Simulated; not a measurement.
# K2SeCl6, a composed functional: a self-consistent calculation at fixed positions

Program: an electronic-structure code (development build), plane waves with its own PAW datasets. The cell is a known structure type with other elements put in, at an estimated volume. It was generated, and needn't be a real material.

## Input

Lengths are in Å, energies in eV and positions fractional. Keys for the starting density, mixing and convergence are left out.

```yaml
crystal:
  lattice:
    - [0.0, 4.991245, 4.991245]
    - [4.991245, 0.0, 4.991245]
    - [4.991245, 4.991245, 0.0]
  atoms:
    - { symbol: K, position: [0.25, 0.25, 0.25] }
    - { symbol: K, position: [0.75, 0.75, 0.75] }
    - { symbol: Se, position: [0.0, 0.0, 0.0] }
    - { symbol: Cl, position: [0.755, 0.245, 0.245] }
    - { symbol: Cl, position: [0.245, 0.755, 0.245] }
    - { symbol: Cl, position: [0.245, 0.755, 0.755] }
    - { symbol: Cl, position: [0.755, 0.245, 0.755] }
    - { symbol: Cl, position: [0.245, 0.245, 0.755] }
    - { symbol: Cl, position: [0.755, 0.755, 0.245] }
kpoints:
  mp_grid: { grid: [3, 3, 3], shift: [0.0, 0.0, 0.0] }
magnetization:
  spin_polarized: false
scf:
  occupations: { method: fermi_dirac }
  lower_state_search: "off"
hamiltonian:
  pseudopotentials: { kind: paw }
  xc: { exchange: r2scan, correlation: pbe }
basis:
  ecutwfc: 500
```

## Result

- Free energy: -15075.7996 eV per cell, -1675.0888 eV per atom (its zero depends on the PAW datasets)
- Energy extrapolated to zero smearing: -15075.7996 eV per cell
- Valence electrons: 76
- k-points at the start of the run: 4
- Spin: not polarised

Electrons near each atom are the smooth valence density's integral over a sphere (radii in Å: K 1.40, Se 1.40, Cl 1.28). The spheres may overlap, only waves up to 11 Å⁻¹ are summed, and the values aren't ionic charges.

| Atom | Electrons |
|---|---|
| K 1 | 7.80 |
| K 2 | 7.80 |
| Se 3 | 14.71 |
| Cl 4 | 6.19 |
| Cl 5 | 6.19 |
| Cl 6 | 6.19 |
| Cl 7 | 6.19 |
| Cl 8 | 6.19 |
| Cl 9 | 6.19 |

Long-wave Fourier components of the smooth valence density, as its integral over the cell times exp(-iG·r), in electrons:

| h k l | d, Å | Re | Im |
|---|---|---|---|
| 0 0 1 | 5.763 | 15.0 | 0.00 |
| 0 1 0 | 5.763 | 15.0 | 0.00 |
| 1 0 0 | 5.763 | 15.0 | 0.00 |
| 1 1 1 | 5.763 | 15.0 | 0.00 |
| 0 1 1 | 4.991 | 10.5 | 0.00 |
| 1 0 1 | 4.991 | 10.5 | 0.00 |
| 1 1 0 | 4.991 | 10.5 | 0.00 |
| 1 1 2 | 3.529 | 14.4 | 0.00 |
| 1 -1 0 | 3.529 | 14.4 | 0.00 |
| 0 1 -1 | 3.529 | 14.4 | 0.00 |
| 1 0 -1 | 3.529 | 14.4 | 0.00 |
| 1 2 1 | 3.529 | 14.4 | 0.00 |
| 2 1 1 | 3.529 | 14.4 | 0.00 |
| 0 1 2 | 3.010 | 10.4 | 0.00 |

This state isn't known to be the ground state.
